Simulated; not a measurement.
# Ge4Ba4Cu4, a composed functional: a self-consistent calculation at fixed positions

Program: an electronic-structure code (development build), plane waves with its own PAW datasets. The cell is a known structure type with other elements put in, then strained and with its atoms displaced. It was generated, and needn't be a real material.

## Input

Lengths are in Å, energies in eV and positions fractional. Keys for the starting density, mixing and convergence are left out.

```yaml
crystal:
  lattice:
    - [6.469969, 0.133226, 0.055756]
    - [0.133226, 6.810866, -0.057832]
    - [0.055756, -0.057832, 6.752938]
  atoms:
    - { symbol: Ge, position: [0.833268, 0.819796, 0.826917] }
    - { symbol: Ge, position: [0.693166, 0.148662, 0.342972] }
    - { symbol: Ge, position: [0.344113, 0.629102, 0.126263] }
    - { symbol: Ge, position: [0.117181, 0.360692, 0.681146] }
    - { symbol: Ba, position: [0.115895, 0.120645, 0.17421] }
    - { symbol: Ba, position: [0.352796, 0.868218, 0.619397] }
    - { symbol: Ba, position: [0.633434, 0.306875, 0.818728] }
    - { symbol: Ba, position: [0.861893, 0.611005, 0.354809] }
    - { symbol: Cu, position: [0.396908, 0.406488, 0.423321] }
    - { symbol: Cu, position: [0.079783, 0.602554, 0.896892] }
    - { symbol: Cu, position: [0.927158, 0.111202, 0.576813] }
    - { symbol: Cu, position: [0.563695, 0.927801, 0.083055] }
kpoints:
  mp_grid: { grid: [3, 3, 3], shift: [0.0, 0.0, 0.5] }
magnetization:
  spin_polarized: false
scf:
  occupations: { method: fermi_dirac }
  lower_state_search: "off"
hamiltonian:
  pseudopotentials: { kind: paw }
  xc: { exchange: pbe, correlation: pbe }
basis:
  ecutwfc: 420
```

## Result

- Free energy: -67481.3495 eV per cell, -5623.4458 eV per atom (its zero depends on the PAW datasets)
- Energy extrapolated to zero smearing: -67481.2193 eV per cell
- Valence electrons: 172
- k-points at the start of the run: 14
- Spin: not polarised

Electrons near each atom are the smooth valence density's integral over a sphere (radii in Å: Ge 1.40, Ba 1.40, Cu 1.40). The spheres may overlap, only waves up to 11 Å⁻¹ are summed, and the values aren't ionic charges.

| Atom | Electrons |
|---|---|
| Ge 1 | 13.00 |
| Ge 2 | 13.13 |
| Ge 3 | 12.92 |
| Ge 4 | 13.21 |
| Ba 5 | 7.44 |
| Ba 6 | 7.39 |
| Ba 7 | 7.43 |
| Ba 8 | 7.41 |
| Cu 9 | 18.47 |
| Cu 10 | 18.93 |
| Cu 11 | 18.87 |
| Cu 12 | 18.52 |

Long-wave Fourier components of the smooth valence density, as its integral over the cell times exp(-iG·r), in electrons:

| h k l | d, Å | Re | Im |
|---|---|---|---|
| 0 1 0 | 6.806 | -1.18 | -4.04 |
| 0 0 1 | 6.751 | -3.04 | 4.35 |
| 1 0 0 | 6.465 | 6.16 | -0.28 |
| 0 1 -1 | 4.836 | 3.65 | 47.8 |
| 1 1 0 | 4.785 | -0.89 | 35.6 |
| 0 1 1 | 4.752 | -2.97 | 37.5 |
| 1 0 1 | 4.711 | -6.13 | 35.4 |
| 1 0 -1 | 4.630 | -5.44 | -40.5 |
| 1 -1 0 | 4.596 | -8.63 | 40.5 |
| 1 1 1 | 3.905 | -28.6 | -6.65 |
| 1 1 -1 | 3.903 | -25.7 | 15.7 |
| 1 -1 1 | 3.843 | -25.0 | -0.64 |
| 1 -1 -1 | 3.757 | -30.1 | -5.09 |
| 0 2 0 | 3.403 | 7.60 | -7.06 |

This state isn't known to be the ground state.
